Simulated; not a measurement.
# Ca2Bi4, a composed functional: a self-consistent calculation at fixed positions

Program: an electronic-structure code (development build), plane waves with its own PAW datasets. The cell is disordered. It was generated, and needn't be a real material.

## Input

Lengths are in Å, energies in eV and positions fractional. Keys for the starting density, mixing and convergence are left out.

```yaml
crystal:
  lattice:
    - [5.620068, 0.267026, -0.24156]
    - [0.054008, 5.238934, 0.695836]
    - [-0.159997, -0.432123, 6.300799]
  atoms:
    - { symbol: Ca, position: [0.857084, 0.38304, 0.667451] }
    - { symbol: Ca, position: [0.058254, 0.936989, 0.307897] }
    - { symbol: Bi, position: [0.460046, 0.954292, 0.973631] }
    - { symbol: Bi, position: [0.715585, 0.421773, 0.16849] }
    - { symbol: Bi, position: [0.57466, 0.910681, 0.520161] }
    - { symbol: Bi, position: [0.211489, 0.459662, 0.058037] }
kpoints:
  mp_grid: { grid: [3, 4, 3], shift: [0.5, 0.0, 0.5] }
magnetization:
  spin_polarized: false
scf:
  occupations: { method: fermi_dirac }
  lower_state_search: "off"
hamiltonian:
  pseudopotentials: { kind: paw }
  xc: { exchange: slater, correlation: lda }
basis:
  ecutwfc: 420
```

## Result

- Free energy: -51889.8758 eV per cell, -8648.3126 eV per atom (its zero depends on the PAW datasets)
- Energy extrapolated to zero smearing: -51889.8275 eV per cell
- Valence electrons: 80
- k-points at the start of the run: 19
- Spin: not polarised

Electrons near each atom are the smooth valence density's integral over a sphere (radii in Å: Ca 1.40, Bi 1.40). The spheres may overlap, only waves up to 11 Å⁻¹ are summed, and the values aren't ionic charges.

| Atom | Electrons |
|---|---|
| Ca 1 | 8.47 |
| Ca 2 | 8.54 |
| Bi 3 | 12.92 |
| Bi 4 | 13.02 |
| Bi 5 | 13.01 |
| Bi 6 | 13.06 |

Long-wave Fourier components of the smooth valence density, as its integral over the cell times exp(-iG·r), in electrons:

| h k l | d, Å | Re | Im |
|---|---|---|---|
| 0 0 1 | 6.287 | 10.8 | -12.5 |
| 1 0 0 | 5.608 | -9.96 | 6.04 |
| 0 1 0 | 5.266 | 0.93 | -1.07 |
| 1 0 -1 | 4.350 | -1.82 | -9.78 |
| 0 1 1 | 4.178 | -12.6 | -2.31 |
| 1 0 1 | 4.038 | -5.70 | -17.5 |
| 1 1 0 | 3.952 | -9.80 | -11.4 |
| 0 1 -1 | 3.910 | -12.3 | -9.48 |
| 1 -1 0 | 3.736 | -19.0 | 3.48 |
| 1 -1 -1 | 3.358 | 4.46 | 8.16 |
| 1 1 -1 | 3.349 | -5.38 | 14.5 |
| 1 1 1 | 3.342 | 0.86 | -8.00 |
| 0 0 2 | 3.144 | 10.5 | -13.0 |
| 1 -1 1 | 3.082 | -11.3 | -9.67 |

This state isn't known to be the ground state.
